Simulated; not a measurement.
# S3In, PBE: a self-consistent calculation at fixed positions

Program: an electronic-structure code (development build), plane waves with its own PAW datasets. The system is an isolated atom, molecule or cluster in a periodic box.

## Input

Lengths are in Å, energies in eV and positions fractional. Keys for the starting density, mixing and convergence are left out.

```yaml
crystal:
  lattice:
    - [13.939875, 0.0, 0.0]
    - [0.0, 12.382951, 0.0]
    - [0.0, 0.0, 10.178973]
  atoms:
    - { symbol: S, position: [0.65660912, 0.613434127, 0.52350284] }
    - { symbol: In, position: [0.507963579, 0.592973234, 0.500387812] }
    - { symbol: S, position: [0.34339088, 0.551828627, 0.470266136] }
    - { symbol: S, position: [0.524634672, 0.386565873, 0.529733864] }
kpoints:
  mp_grid: { grid: [1, 1, 1], shift: [0.0, 0.0, 0.0] }
magnetization:
  spin_polarized: false
scf:
  occupations: { method: cold, width: 0.0191 }
  lower_state_search: "off"
hamiltonian:
  pseudopotentials: { kind: paw }
  xc: pbe
basis:
  ecutwfc: 420
```

## Result

- Free energy: -8299.2893 eV per cell, -2074.8223 eV per atom (its zero depends on the PAW datasets)
- Energy extrapolated to zero smearing: -8299.2879 eV per cell
- Valence electrons: 31
- k-points at the start of the run: 1
- Spin: not polarised

Electrons near each atom are the smooth valence density's integral over a sphere (radii in Å: S 1.32, In 1.40). The spheres may overlap, only waves up to 11 Å⁻¹ are summed, and the values aren't ionic charges.

| Atom | Electrons |
|---|---|
| S 1 | 5.26 |
| In 2 | 11.75 |
| S 3 | 4.99 |
| S 4 | 4.86 |

Long-wave Fourier components of the smooth valence density, as its integral over the cell times exp(-iG·r), in electrons:

| h k l | d, Å | Re | Im |
|---|---|---|---|
| 1 0 0 | 13.940 | -24.6 | 1.54 |
| 0 1 0 | 12.383 | -24.5 | 8.55 |
| 0 0 1 | 10.179 | -28.6 | 0.86 |
| 1 1 0 | 9.258 | 18.0 | -6.17 |
| 1 -1 0 | 9.258 | 20.7 | 5.64 |
| 1 0 1 | 8.221 | 21.1 | -2.36 |
| 1 0 -1 | 8.221 | 24.4 | -0.56 |
| 0 1 1 | 7.863 | 23.0 | -8.52 |
| 0 1 -1 | 7.863 | 22.2 | -7.65 |
| 2 0 0 | 6.970 | 12.1 | -2.73 |
| 1 1 1 | 6.849 | -15.8 | 5.95 |
| 1 1 -1 | 6.849 | -17.6 | 6.00 |
| 1 -1 1 | 6.849 | -17.4 | -4.26 |
| 1 -1 -1 | 6.849 | -21.0 | -6.52 |

This state isn't known to be the ground state.
